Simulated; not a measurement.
# Tm2Cs2Se6Zn2O4IYGe2, PBE: a self-consistent calculation at fixed positions

Program: an electronic-structure code (development build), plane waves with its own PAW datasets. The cell is a stack of two films. It was generated, and needn't be a real material.

## Input

Lengths are in Å, energies in eV and positions fractional. Keys for the starting density, mixing and convergence are left out.

```yaml
crystal:
  lattice:
    - [10.119952, -0.034387, -0.086637]
    - [-0.013563, 3.834039, -0.040301]
    - [-0.114685, -0.135252, 13.15768]
  atoms:
    - { symbol: Tm, position: [0.137314, 0.523277, 0.255397], spin: 2.0 }
    - { symbol: Tm, position: [0.622755, 0.50209, 0.25542], spin: -2.0 }
    - { symbol: Cs, position: [0.868774, 0.505923, 0.599182] }
    - { symbol: Cs, position: [0.37348, 0.025749, 0.597601] }
    - { symbol: Se, position: [0.086856, 0.008033, 0.403997] }
    - { symbol: Se, position: [0.551439, 0.012695, 0.08364] }
    - { symbol: Se, position: [0.187208, 0.014874, 0.085267] }
    - { symbol: Se, position: [0.662189, 0.046998, 0.400408] }
    - { symbol: Se, position: [0.865082, 0.499739, 0.170459] }
    - { symbol: Se, position: [0.36662, 0.516059, 0.327122] }
    - { symbol: Zn, position: [0.844876, 0.001632, 0.288033] }
    - { symbol: Zn, position: [0.368465, 0.058475, 0.1941] }
    - { symbol: O, position: [0.128032, 0.289006, 0.920638] }
    - { symbol: O, position: [0.145057, 0.743564, 0.789794] }
    - { symbol: O, position: [0.425377, 0.250828, 0.920147] }
    - { symbol: O, position: [0.415465, 0.73578, 0.796167] }
    - { symbol: I, position: [0.781673, 0.753362, 0.921493] }
    - { symbol: "Y", position: [0.290671, 0.777543, 0.923274] }
    - { symbol: Ge, position: [0.015706, 0.242546, 0.800286] }
    - { symbol: Ge, position: [0.533774, 0.281511, 0.801755] }
kpoints:
  mp_grid: { grid: [2, 5, 2], shift: [0.0, 0.0, 0.0] }
magnetization:
  spin_polarized: true
scf:
  occupations: { method: fermi_dirac }
hamiltonian:
  pseudopotentials: { kind: paw }
  xc: pbe
basis:
  ecutwfc: 420
```

## Result

- Free energy: -98850.1951 eV per cell, -4942.5098 eV per atom (its zero depends on the PAW datasets)
- Energy extrapolated to zero smearing: -98849.9029 eV per cell
- Valence electrons: 264
- k-points at the start of the run: 12
- Spin: collinear

Electrons near each atom are the smooth valence density's integral over a sphere (radii in Å: Tm 1.40, Cs 1.40, Se 1.40, Zn 1.40, O 0.95, I 1.40, Y 1.40, Ge 1.40). The spheres may overlap, only waves up to 11 Å⁻¹ are summed, and the values aren't ionic charges. The spin moments are the program's own, from other spheres that don't overlap.

| Atom | Electrons | Spin moment, μB |
|---|---|---|
| Tm 1 | 20.93 | 1.56 |
| Tm 2 | 20.93 | -1.53 |
| Cs 3 | 6.68 | 0.00 |
| Cs 4 | 6.70 | 0.00 |
| Se 5 | 15.00 | 0.04 |
| Se 6 | 14.88 | 0.07 |
| Se 7 | 15.15 | 0.05 |
| Se 8 | 15.14 | -0.01 |
| Se 9 | 15.09 | 0.00 |
| Se 10 | 15.20 | 0.02 |
| Zn 11 | 11.36 | 0.00 |
| Zn 12 | 11.54 | 0.01 |
| O 13 | 5.55 | 0.26 |
| O 14 | 5.48 | 0.21 |
| O 15 | 5.63 | 0.10 |
| O 16 | 5.61 | 0.06 |
| I 17 | 14.99 | 0.03 |
| Y 18 | 9.09 | 0.00 |
| Ge 19 | 12.70 | 0.00 |
| Ge 20 | 12.79 | 0.00 |

Long-wave Fourier components of the smooth valence density, as its integral over the cell times exp(-iG·r), in electrons:

| h k l | d, Å | Re | Im |
|---|---|---|---|
| 0 0 1 | 13.154 | 33.8 | -63.2 |
| 1 0 0 | 10.119 | -8.39 | -11.3 |
| 1 0 -1 | 8.088 | -11.5 | -11.2 |
| 1 0 1 | 7.954 | -2.61 | -5.65 |
| 0 0 2 | 6.577 | -57.6 | 40.6 |
| 1 0 -2 | 5.559 | 0.38 | 0.11 |
| 1 0 2 | 5.471 | 0.14 | 3.00 |
| 2 0 0 | 5.059 | -2.43 | -22.1 |
| 2 0 -1 | 4.750 | 16.5 | -20.2 |
| 2 0 1 | 4.695 | -26.4 | 26.4 |
| 0 0 3 | 4.385 | -12.4 | 20.1 |
| 1 0 -3 | 4.049 | 2.25 | -3.93 |
| 2 0 -2 | 4.044 | -35.7 | 4.46 |
| 1 0 3 | 3.998 | -14.3 | 0.00 |

This state isn't known to be the ground state. An open f shell has many self-consistent states, and a run often ends in a higher one.
